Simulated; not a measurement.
# Dy4Pd4Si4, a composed functional: a self-consistent calculation at fixed positions

Program: an electronic-structure code (development build), plane waves with its own PAW datasets. The cell is a known structure type with other elements put in, at an estimated volume. It was generated, and needn't be a real material.

## Input

Lengths are in Å, energies in eV and positions fractional. Keys for the starting density, mixing and convergence are left out.

```yaml
crystal:
  lattice:
    - [7.0086, 0.0, 0.0]
    - [0.0, 4.288077, 0.0]
    - [0.0, 0.0, 7.483708]
  atoms:
    - { symbol: Dy, position: [0.006, 0.25, 0.6978] }
    - { symbol: Dy, position: [0.494, 0.75, 0.1978] }
    - { symbol: Dy, position: [0.506, 0.25, 0.8022] }
    - { symbol: Dy, position: [0.994, 0.75, 0.3022] }
    - { symbol: Pd, position: [0.193, 0.25, 0.086] }
    - { symbol: Pd, position: [0.307, 0.75, 0.586] }
    - { symbol: Pd, position: [0.693, 0.25, 0.414] }
    - { symbol: Pd, position: [0.807, 0.75, 0.914] }
    - { symbol: Si, position: [0.305, 0.25, 0.431] }
    - { symbol: Si, position: [0.195, 0.75, 0.931] }
    - { symbol: Si, position: [0.805, 0.25, 0.069] }
    - { symbol: Si, position: [0.695, 0.75, 0.569] }
kpoints:
  mp_grid: { grid: [3, 4, 3], shift: [0.0, 0.0, 0.0] }
magnetization:
  spin_polarized: false
scf:
  occupations: { method: fermi_dirac }
  lower_state_search: "off"
hamiltonian:
  pseudopotentials: { kind: paw }
  xc: { exchange: { pbe: 0.1, rpbe: 0.9 }, correlation: pbesol }
basis:
  ecutwfc: 420
```

## Result

- Free energy: -73026.6056 eV per cell, -6085.5505 eV per atom (its zero depends on the PAW datasets)
- Energy extrapolated to zero smearing: -73025.0940 eV per cell
- Valence electrons: 168
- k-points at the start of the run: 12
- Spin: not polarised

Electrons near each atom are the smooth valence density's integral over a sphere (radii in Å: Dy 1.40, Pd 1.40, Si 1.40). The spheres may overlap, only waves up to 11 Å⁻¹ are summed, and the values aren't ionic charges.

| Atom | Electrons |
|---|---|
| Dy 1 | 17.96 |
| Dy 2 | 17.96 |
| Dy 3 | 17.96 |
| Dy 4 | 17.96 |
| Pd 5 | 17.51 |
| Pd 6 | 17.51 |
| Pd 7 | 17.51 |
| Pd 8 | 17.51 |
| Si 9 | 3.48 |
| Si 10 | 3.48 |
| Si 11 | 3.48 |
| Si 12 | 3.48 |

Long-wave Fourier components of the smooth valence density, as its integral over the cell times exp(-iG·r), in electrons:

| h k l | d, Å | Re | Im |
|---|---|---|---|
| 1 0 1 | 5.115 | 0.31 | 0.00 |
| 1 0 -1 | 5.115 | 0.31 | 0.00 |
| 0 0 2 | 3.742 | -16.0 | 0.00 |
| 0 1 1 | 3.721 | 24.2 | 0.00 |
| 0 1 -1 | 3.721 | -24.2 | 0.00 |
| 2 0 0 | 3.504 | 11.6 | 0.00 |
| 1 0 2 | 3.301 | -38.7 | 0.00 |
| 1 0 -2 | 3.301 | 38.7 | 0.00 |
| 1 1 1 | 3.286 | -34.7 | 0.00 |
| 1 1 -1 | 3.286 | -34.7 | 0.00 |
| 1 -1 1 | 3.286 | 34.7 | 0.00 |
| 1 -1 -1 | 3.286 | 34.7 | 0.00 |
| 2 0 1 | 3.174 | -11.3 | 0.00 |
| 2 0 -1 | 3.174 | 11.3 | 0.00 |

This state isn't known to be the ground state.
